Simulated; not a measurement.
# W, a composed functional: a self-consistent calculation at fixed positions

Program: an electronic-structure code (development build), plane waves with its own PAW datasets. The cell matches entry 9006490 of the Crystallography Open Database, at 1.039 times its volume per atom.

## Input

Lengths are in Å, energies in eV and positions fractional. Keys for the starting density, mixing and convergence are left out.

```yaml
crystal:
  lattice:
    - [-1.609232, 1.609232, 1.609232]
    - [1.609232, -1.609232, 1.609232]
    - [1.609232, 1.609232, -1.609232]
  atoms:
    - { symbol: W, position: [0.0, 0.0, 0.0] }
kpoints:
  mp_grid: { grid: [5, 5, 5], shift: [0, 0, 0] }
magnetization:
  spin_polarized: false
scf:
  occupations: { method: fermi_dirac }
hamiltonian:
  pseudopotentials: { kind: paw }
  xc:
    exchange: pbe
    correlation: pbe
    exx: { coeff: 0.259, omega: 0.233 }
basis:
  ecutwfc: 420
```

## Result

The hybrid ran on the mesh above. Its free energy and density were then corrected to a 8×8×8 mesh, by adding the change that a PBE run showed between the two meshes.

- Free energy: -10385.7557 eV per cell, -10385.7557 eV per atom (its zero depends on the PAW datasets)
- Valence electrons: 14
- k-points at the start of the run: 10
- Spin: not polarised

Electrons near each atom are the smooth valence density's integral over a sphere (radii in Å: W 1.40). The spheres may overlap, only waves up to 11 Å⁻¹ are summed, and the values aren't ionic charges.

| Atom | Electrons |
|---|---|
| W 1 | 12.51 |

Long-wave Fourier components of the smooth valence density, as its integral over the cell times exp(-iG·r), in electrons:

| h k l | d, Å | Re | Im |
|---|---|---|---|
| 0 1 -1 | 2.276 | 4.87 | 0.00 |
| 1 0 0 | 2.276 | 4.87 | 0.00 |
| 0 0 1 | 2.276 | 4.87 | 0.00 |
| 0 1 0 | 2.276 | 4.87 | 0.00 |
| 1 0 -1 | 2.276 | 4.87 | 0.00 |
| 1 -1 0 | 2.276 | 4.87 | 0.00 |
| 1 1 -1 | 1.609 | 2.23 | 0.00 |
| 1 -1 1 | 1.609 | 2.23 | 0.00 |
| 1 -1 -1 | 1.609 | 2.23 | 0.00 |
| 0 1 1 | 1.314 | 1.10 | 0.00 |
| 0 1 -2 | 1.314 | 1.10 | 0.00 |
| 0 2 -1 | 1.314 | 1.10 | 0.00 |
| 1 0 1 | 1.314 | 1.10 | 0.00 |
| 1 1 0 | 1.314 | 1.10 | 0.00 |

This state isn't known to be the ground state.
